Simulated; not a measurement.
# S2LuRb, PBE: a self-consistent calculation at fixed positions

Program: an electronic-structure code (development build), plane waves with its own PAW datasets. The cell is a known structure type with other elements put in, at an estimated volume. It was generated, and needn't be a real material.

## Input

Lengths are in Å, energies in eV and positions fractional. Keys for the starting density, mixing and convergence are left out.

```yaml
crystal:
  lattice:
    - [3.981583, 0.0, 0.0]
    - [-1.990791, 3.448156, 0.0]
    - [0.0, -2.298768, 7.589565]
  atoms:
    - { symbol: S, position: [0.23179, 0.46358, 0.69537] }
    - { symbol: S, position: [0.76821, 0.53642, 0.30463] }
    - { symbol: Lu, position: [0.5, 0.0, 0.5] }
    - { symbol: Rb, position: [0.0, 0.0, 0.0] }
kpoints:
  mp_grid: { grid: [5, 5, 3], shift: [0.0, 0.5, 0.0] }
magnetization:
  spin_polarized: false
scf:
  occupations: { method: gaussian, width: 0.2725 }
  lower_state_search: "off"
hamiltonian:
  pseudopotentials: { kind: paw }
  xc: pbe
basis:
  ecutwfc: 420
```

## Result

- Free energy: -19811.1674 eV per cell, -4952.7918 eV per atom (its zero depends on the PAW datasets)
- Energy extrapolated to zero smearing: -19811.1674 eV per cell
- Valence electrons: 46
- k-points at the start of the run: 24
- Spin: not polarised

Electrons near each atom are the smooth valence density's integral over a sphere (radii in Å: S 1.32, Lu 1.40, Rb 1.40). The spheres may overlap, only waves up to 11 Å⁻¹ are summed, and the values aren't ionic charges.

| Atom | Electrons |
|---|---|
| S 1 | 5.40 |
| S 2 | 5.40 |
| Lu 3 | 22.79 |
| Rb 4 | 7.49 |

Long-wave Fourier components of the smooth valence density, as its integral over the cell times exp(-iG·r), in electrons:

| h k l | d, Å | Re | Im |
|---|---|---|---|
| 0 0 1 | 7.590 | -19.1 | 0.00 |
| 0 0 2 | 3.795 | 18.8 | 0.00 |
| 0 1 -1 | 3.409 | -12.7 | 0.00 |
| 1 0 0 | 3.409 | -12.7 | 0.00 |
| 1 -1 0 | 3.409 | -12.7 | 0.00 |
| 0 1 0 | 3.300 | 16.6 | 0.00 |
| 1 0 -1 | 3.300 | 16.6 | 0.00 |
| 1 -1 1 | 3.300 | 16.6 | 0.00 |
| 0 1 -2 | 2.949 | 25.8 | 0.00 |
| 1 0 1 | 2.949 | 25.8 | 0.00 |
| 1 -1 -1 | 2.949 | 25.8 | 0.00 |
| 0 1 1 | 2.749 | -10.1 | 0.00 |
| 1 0 -2 | 2.749 | -10.1 | 0.00 |
| 1 -1 2 | 2.749 | -10.1 | 0.00 |

This state isn't known to be the ground state.
